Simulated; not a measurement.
# S8Tl4Au2P2, a composed functional: a self-consistent calculation at fixed positions

Program: an electronic-structure code (development build), plane waves with its own PAW datasets. The cell is a slab in vacuum. It was generated, and needn't be a real material.

## Input

Lengths are in Å, energies in eV and positions fractional. Keys for the starting density, mixing and convergence are left out.

```yaml
crystal:
  lattice:
    - [9.284489, 0.0, 0.0]
    - [0.255569, -9.257629, 0.0]
    - [0.0, 0.0, 21.1405834]
  atoms:
    - { symbol: S, position: [0.215912, 0.176691, 0.52707484] }
    - { symbol: S, position: [0.73162, 0.817383, 0.47331625] }
    - { symbol: S, position: [0.769406, 0.049958, 0.58291415] }
    - { symbol: S, position: [0.205312, 0.938991, 0.43204422] }
    - { symbol: Tl, position: [0.130399, 0.768172, 0.59792973] }
    - { symbol: Tl, position: [0.84042, 0.439342, 0.52630425] }
    - { symbol: S, position: [0.502413, 0.832786, 0.57237217] }
    - { symbol: S, position: [0.452077, 0.381196, 0.54327744] }
    - { symbol: Au, position: [0.991495, 0.124341, 0.57062169] }
    - { symbol: Au, position: [0.001183, 0.872662, 0.44190107] }
    - { symbol: P, position: [0.699046, 0.832847, 0.57212231] }
    - { symbol: P, position: [0.247365, 0.381456, 0.5502091] }
    - { symbol: Tl, position: [0.520681, 0.11426, 0.45828474] }
    - { symbol: Tl, position: [0.457633, 0.623592, 0.43652145] }
    - { symbol: S, position: [0.845607, 0.210915, 0.40207027] }
    - { symbol: S, position: [0.128218, 0.540976, 0.49457692] }
kpoints:
  mp_grid: { grid: [2, 2, 1], shift: [0.5, 0.5, 0.0] }
magnetization:
  spin_polarized: false
scf:
  occupations: { method: fermi_dirac }
  lower_state_search: "off"
hamiltonian:
  pseudopotentials: { kind: paw }
  xc: { exchange: { rpbe: 0.29, rpw86: 0.71 }, correlation: pbe }
efield:
  axis: 3
  dipole_correction: true
basis:
  ecutwfc: 420
```

## Result

- Free energy: -81284.2328 eV per cell, -5080.2646 eV per atom (its zero depends on the PAW datasets)
- Energy extrapolated to zero smearing: -81284.0125 eV per cell
- Valence electrons: 148
- k-points at the start of the run: 2
- Spin: not polarised

Electrons near each atom are the smooth valence density's integral over a sphere (radii in Å: S 1.32, Tl 1.40, Au 1.40, P 1.39). The spheres may overlap, only waves up to 11 Å⁻¹ are summed, and the values aren't ionic charges.

| Atom | Electrons |
|---|---|
| S 1 | 5.53 |
| S 2 | 5.34 |
| S 3 | 5.52 |
| S 4 | 5.56 |
| Tl 5 | 11.08 |
| Tl 6 | 11.11 |
| S 7 | 5.64 |
| S 8 | 5.54 |
| Au 9 | 17.94 |
| Au 10 | 17.99 |
| P 11 | 5.39 |
| P 12 | 5.37 |
| Tl 13 | 11.09 |
| Tl 14 | 11.09 |
| S 15 | 4.88 |
| S 16 | 5.27 |

Long-wave Fourier components of the smooth valence density, as the integral over the cell of the density times exp(-iG·r), in electrons:

| h k l | d, Å | Re | Im |
|---|---|---|---|
| 0 0 1 | 21.141 | -135 | 7.23 |
| 0 0 2 | 10.570 | 99.0 | -11.1 |
| 1 0 0 | 9.281 | 24.8 | -0.16 |
| 0 1 0 | 9.258 | 24.9 | 6.31 |
| 1 0 1 | 8.498 | -20.1 | 7.68 |
| 1 0 -1 | 8.498 | -22.8 | -7.87 |
| 0 1 1 | 8.480 | -17.6 | -3.72 |
| 0 1 -1 | 8.480 | -24.8 | -5.60 |
| 0 0 3 | 7.047 | -53.1 | 10.0 |
| 1 0 2 | 6.974 | 11.3 | -12.6 |
| 1 0 -2 | 6.974 | 14.4 | 14.2 |
| 0 1 2 | 6.964 | 2.49 | -0.11 |
| 0 1 -2 | 6.964 | 20.0 | 0.95 |
| 1 1 0 | 6.647 | 26.0 | 4.63 |

This state isn't known to be the ground state.
